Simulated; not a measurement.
# Li4Bi8W2, PBE: a self-consistent calculation at fixed positions

Program: an electronic-structure code (development build), plane waves with its own PAW datasets. The cell is a known structure type with other elements put in, at an estimated volume. It was generated, and needn't be a real material.

## Input

Lengths are in Å, energies in eV and positions fractional. Keys for the starting density, mixing and convergence are left out.

```yaml
crystal:
  lattice:
    - [6.538954, 3.986006, 0.0]
    - [6.538954, -3.986006, 0.0]
    - [0.065771, 0.0, -6.693675]
  atoms:
    - { symbol: Li, position: [0.188, 0.464, 0.805] }
    - { symbol: Li, position: [0.536, 0.812, 0.695] }
    - { symbol: Li, position: [0.812, 0.536, 0.195] }
    - { symbol: Li, position: [0.464, 0.188, 0.305] }
    - { symbol: Bi, position: [0.484, 0.236, 0.621] }
    - { symbol: Bi, position: [0.764, 0.516, 0.879] }
    - { symbol: Bi, position: [0.516, 0.764, 0.379] }
    - { symbol: Bi, position: [0.236, 0.484, 0.121] }
    - { symbol: Bi, position: [0.031, 0.191, 0.437] }
    - { symbol: Bi, position: [0.809, 0.969, 0.063] }
    - { symbol: Bi, position: [0.969, 0.809, 0.563] }
    - { symbol: Bi, position: [0.191, 0.031, 0.937] }
    - { symbol: W, position: [0.8298, 0.1702, 0.75] }
    - { symbol: W, position: [0.1702, 0.8298, 0.25] }
kpoints:
  mp_grid: { grid: [3, 3, 3], shift: [0.5, 0.5, 0.0] }
magnetization:
  spin_polarized: false
scf:
  occupations: { method: fermi_dirac }
  lower_state_search: "off"
hamiltonian:
  pseudopotentials: { kind: paw }
  xc: pbe
basis:
  ecutwfc: 420
```

## Result

- Free energy: -120750.1723 eV per cell, -8625.0123 eV per atom (its zero depends on the PAW datasets)
- Energy extrapolated to zero smearing: -120750.0189 eV per cell
- Valence electrons: 160
- k-points at the start of the run: 10
- Spin: not polarised

Electrons near each atom are the smooth valence density's integral over a sphere (radii in Å: Li 1.40, Bi 1.40, W 1.40). The spheres may overlap, only waves up to 11 Å⁻¹ are summed, and the values aren't ionic charges.

| Atom | Electrons |
|---|---|
| Li 1 | 3.29 |
| Li 2 | 3.29 |
| Li 3 | 3.29 |
| Li 4 | 3.29 |
| Bi 5 | 13.07 |
| Bi 6 | 13.07 |
| Bi 7 | 13.07 |
| Bi 8 | 13.07 |
| Bi 9 | 12.97 |
| Bi 10 | 12.97 |
| Bi 11 | 12.97 |
| Bi 12 | 12.97 |
| W 13 | 12.70 |
| W 14 | 12.70 |

Long-wave Fourier components of the smooth valence density, as its integral over the cell times exp(-iG·r), in electrons:

| h k l | d, Å | Re | Im |
|---|---|---|---|
| 0 1 0 | 6.807 | 19.9 | 0.00 |
| 1 0 0 | 6.807 | 19.9 | 0.00 |
| 1 1 0 | 6.539 | 17.6 | 0.00 |
| 0 1 1 | 4.785 | 16.2 | 0.00 |
| 1 0 1 | 4.785 | -16.2 | 0.00 |
| 0 1 -1 | 4.761 | -30.3 | 0.00 |
| 1 0 -1 | 4.761 | 30.3 | 0.00 |
| 1 -1 0 | 3.986 | 10.7 | 0.00 |
| 1 2 0 | 3.825 | 21.9 | 0.00 |
| 2 1 0 | 3.825 | 21.9 | 0.00 |
| 1 -1 1 | 3.425 | 15.0 | 0.00 |
| 1 -1 -1 | 3.425 | -15.0 | 0.00 |
| 0 2 0 | 3.404 | -5.06 | 0.00 |
| 2 0 0 | 3.404 | -5.06 | 0.00 |

This state isn't known to be the ground state.
